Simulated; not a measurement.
# Dy2P2O8, PBE: a self-consistent calculation at fixed positions

Program: an electronic-structure code (development build), plane waves with its own PAW datasets. The cell matches entry 9001656 of the Crystallography Open Database, at 1.022 times its volume per atom.

## Input

Lengths are in Å, energies in eV and positions fractional. Keys for the starting density, mixing and convergence are left out.

```yaml
crystal:
  lattice:
    - [-3.478226, 3.478226, 3.041609]
    - [3.478226, -3.478226, 3.041609]
    - [3.478226, 3.478226, -3.041609]
  atoms:
    - { symbol: Dy, position: [0.875, 0.125, 0.75] }
    - { symbol: Dy, position: [0.125, 0.875, 0.25] }
    - { symbol: P, position: [0.625, 0.375, 0.25] }
    - { symbol: P, position: [0.375, 0.625, 0.75] }
    - { symbol: O, position: [0.2922, 0.2162, 0.076] }
    - { symbol: O, position: [0.2162, 0.6402, 0.924] }
    - { symbol: O, position: [0.6402, 0.2162, 0.424] }
    - { symbol: O, position: [0.2162, 0.2922, 0.576] }
    - { symbol: O, position: [0.7078, 0.7838, 0.924] }
    - { symbol: O, position: [0.7838, 0.7078, 0.424] }
    - { symbol: O, position: [0.3598, 0.7838, 0.576] }
    - { symbol: O, position: [0.7838, 0.3598, 0.076] }
kpoints:
  mp_grid: { grid: [4, 4, 4], shift: [0.5, 0.5, 0.5] }
magnetization:
  spin_polarized: false
scf:
  occupations: { method: fermi_dirac }
  lower_state_search: "off"
hamiltonian:
  pseudopotentials: { kind: paw }
  xc: pbe
basis:
  ecutwfc: 420
```

## Result

- Free energy: -27268.1180 eV per cell, -2272.3432 eV per atom (its zero depends on the PAW datasets)
- Energy extrapolated to zero smearing: -27267.2963 eV per cell
- Valence electrons: 98
- k-points at the start of the run: 11
- Spin: not polarised

Electrons near each atom are the smooth valence density's integral over a sphere (radii in Å: Dy 1.40, P 1.39, O 0.95). The spheres may overlap, only waves up to 11 Å⁻¹ are summed, and the values aren't ionic charges.

| Atom | Electrons |
|---|---|
| Dy 1 | 17.83 |
| Dy 2 | 17.83 |
| P 3 | 9.60 |
| P 4 | 9.60 |
| O 5 | 5.90 |
| O 6 | 5.90 |
| O 7 | 5.90 |
| O 8 | 5.90 |
| O 9 | 5.90 |
| O 10 | 5.90 |
| O 11 | 5.90 |
| O 12 | 5.90 |

Long-wave Fourier components of the smooth valence density, as its integral over the cell times exp(-iG·r), in electrons:

| h k l | d, Å | Re | Im |
|---|---|---|---|
| 0 1 0 | 4.579 | 13.1 | 0.00 |
| 0 1 -1 | 4.579 | -13.1 | 0.00 |
| 1 0 0 | 4.579 | 13.1 | 0.00 |
| 1 0 -1 | 4.579 | 13.1 | 0.00 |
| 1 -1 -1 | 3.478 | 39.9 | 0.00 |
| 1 -1 1 | 3.478 | -39.9 | 0.00 |
| 0 1 1 | 2.770 | 5.30 | 0.00 |
| 0 1 -2 | 2.770 | -5.30 | 0.00 |
| 1 0 1 | 2.770 | -5.30 | 0.00 |
| 1 0 -2 | 2.770 | -5.30 | 0.00 |
| 1 -2 0 | 2.770 | -5.30 | 0.00 |
| 1 -2 1 | 2.770 | -5.30 | 0.00 |
| 2 -1 0 | 2.770 | -5.30 | 0.00 |
| 2 -1 -1 | 2.770 | 5.30 | 0.00 |

This state isn't known to be the ground state.
